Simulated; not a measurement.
# YbP, a composed functional: a self-consistent calculation at fixed positions

Program: an electronic-structure code (development build), plane waves with its own PAW datasets. The cell is a known structure type with other elements put in, then strained and with its atoms displaced. It was generated, and needn't be a real material.

## Input

Lengths are in Å, energies in eV and positions fractional. Keys for the starting density, mixing and convergence are left out.

```yaml
crystal:
  lattice:
    - [-0.097108, 2.764172, 2.596445]
    - [2.669737, 0.015813, 2.483524]
    - [2.714564, 2.696078, -0.029014]
  atoms:
    - { symbol: Yb, position: [0.014194, 0.035107, 0.927604] }
    - { symbol: P, position: [0.380912, 0.535736, 0.515965] }
kpoints:
  mp_grid: { grid: [3, 4, 4], shift: [0, 0, 0] }
magnetization:
  spin_polarized: false
scf:
  occupations: { method: fermi_dirac }
hamiltonian:
  pseudopotentials: { kind: paw }
  xc:
    exchange: pbe
    correlation: pbe
    exx: { coeff: 0.364, omega: 0.338 }
basis:
  ecutwfc: 420
```

## Result

The hybrid ran on the mesh above. Its free energy and density were then corrected to a 6×6×6 mesh, by adding the change that a PBE run showed between the two meshes.

- Free energy: -14549.6692 eV per cell, -7274.8346 eV per atom (its zero depends on the PAW datasets)
- Valence electrons: 29
- k-points at the start of the run: 26
- Spin: not polarised

Electrons near each atom are the smooth valence density's integral over a sphere (radii in Å: Yb 1.40, P 1.39). The spheres may overlap, only waves up to 11 Å⁻¹ are summed, and the values aren't ionic charges.

| Atom | Electrons |
|---|---|
| Yb 1 | 22.54 |
| P 2 | 4.93 |

Long-wave Fourier components of the smooth valence density, as its integral over the cell times exp(-iG·r), in electrons:

| h k l | d, Å | Re | Im |
|---|---|---|---|
| 1 0 0 | 3.189 | 15.5 | -3.01 |
| 0 0 1 | 3.083 | 13.1 | 7.62 |
| 1 1 1 | 3.038 | 14.7 | 1.59 |
| 0 1 0 | 3.010 | 14.3 | -3.23 |
| 0 1 1 | 2.737 | 16.5 | 3.12 |
| 1 0 1 | 2.721 | 15.6 | 6.43 |
| 1 1 0 | 2.551 | 15.1 | -3.81 |
| 1 -1 0 | 1.947 | 11.6 | 1.69 |
| 1 0 -1 | 1.918 | 9.82 | -5.73 |
| 1 1 2 | 1.913 | 9.52 | 6.46 |
| 2 1 1 | 1.891 | 11.2 | 0.78 |
| 0 1 -1 | 1.833 | 8.47 | -6.72 |
| 1 2 1 | 1.819 | 10.7 | -0.77 |
| 1 -1 -1 | 1.678 | 9.17 | -2.99 |

This state isn't known to be the ground state.
